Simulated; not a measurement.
# N4S6Si2, r2SCAN: a self-consistent calculation at fixed positions

Program: an electronic-structure code (development build), plane waves with its own PAW datasets. The cell is a known structure type with other elements put in, at an estimated volume. It was generated, and needn't be a real material.

## Input

Lengths are in Å, energies in eV and positions fractional. Keys for the starting density, mixing and convergence are left out.

```yaml
crystal:
  lattice:
    - [0.0, 5.759414, 0.0]
    - [5.550485, -2.879707, 0.0]
    - [-0.946813, 2.879707, -6.538228]
  atoms:
    - { symbol: "N", position: [0.5803, 0.79896, 0.63836] }
    - { symbol: "N", position: [0.4197, 0.20104, 0.36164] }
    - { symbol: "N", position: [0.80583, 0.42356, 0.8119] }
    - { symbol: "N", position: [0.19417, 0.57644, 0.1881] }
    - { symbol: S, position: [0.1122, 0.8323, 0.6079] }
    - { symbol: S, position: [0.8878, 0.1677, 0.3921] }
    - { symbol: S, position: [0.2874, 0.3531, 0.7783] }
    - { symbol: S, position: [0.7126, 0.6469, 0.2217] }
    - { symbol: S, position: [0.2346, 0.0, 0.0] }
    - { symbol: S, position: [0.7654, 0.0, 0.0] }
    - { symbol: Si, position: [0.1155, 0.0527, 0.8217] }
    - { symbol: Si, position: [0.8845, 0.9473, 0.1783] }
kpoints:
  mp_grid: { grid: [4, 4, 3], shift: [0.5, 0.5, 0.5] }
magnetization:
  spin_polarized: false
scf:
  occupations: { method: fermi_dirac, width: 0.0274 }
  lower_state_search: "off"
hamiltonian:
  pseudopotentials: { kind: paw }
  xc: r2scan
basis:
  ecutwfc: 500
```

## Result

- Free energy: -8214.5142 eV per cell, -684.5428 eV per atom (its zero depends on the PAW datasets)
- Energy extrapolated to zero smearing: -8214.4964 eV per cell
- Valence electrons: 64
- k-points at the start of the run: 24
- Spin: not polarised

Electrons near each atom are the smooth valence density's integral over a sphere (radii in Å: N 1.02, S 1.32, Si 1.40). The spheres may overlap, only waves up to 11 Å⁻¹ are summed, and the values aren't ionic charges.

| Atom | Electrons |
|---|---|
| N 1 | 4.08 |
| N 2 | 4.08 |
| N 3 | 4.07 |
| N 4 | 4.07 |
| S 5 | 5.48 |
| S 6 | 5.48 |
| S 7 | 5.48 |
| S 8 | 5.48 |
| S 9 | 6.02 |
| S 10 | 6.02 |
| Si 11 | 6.87 |
| Si 12 | 6.87 |

Long-wave Fourier components of the smooth valence density, as its integral over the cell times exp(-iG·r), in electrons:

| h k l | d, Å | Re | Im |
|---|---|---|---|
| 0 0 1 | 6.538 | 4.22 | 0.00 |
| 0 1 0 | 5.493 | 8.28 | 0.00 |
| 1 0 0 | 4.863 | 4.64 | 0.00 |
| 1 -1 1 | 4.863 | 4.64 | 0.00 |
| 1 0 1 | 4.649 | 6.79 | 0.00 |
| 1 -1 0 | 4.649 | 6.79 | 0.00 |
| 0 1 -1 | 4.538 | 0.96 | 0.00 |
| 0 1 1 | 3.937 | 1.87 | 0.00 |
| 1 0 -1 | 3.428 | 1.16 | 0.00 |
| 1 -1 2 | 3.428 | 1.15 | 0.00 |
| 0 0 2 | 3.269 | -5.96 | 0.00 |
| 1 0 2 | 3.210 | -0.69 | 0.00 |
| 1 -1 -1 | 3.210 | -0.69 | 0.00 |
| 1 1 0 | 3.092 | -0.42 | 0.00 |

This state isn't known to be the ground state.
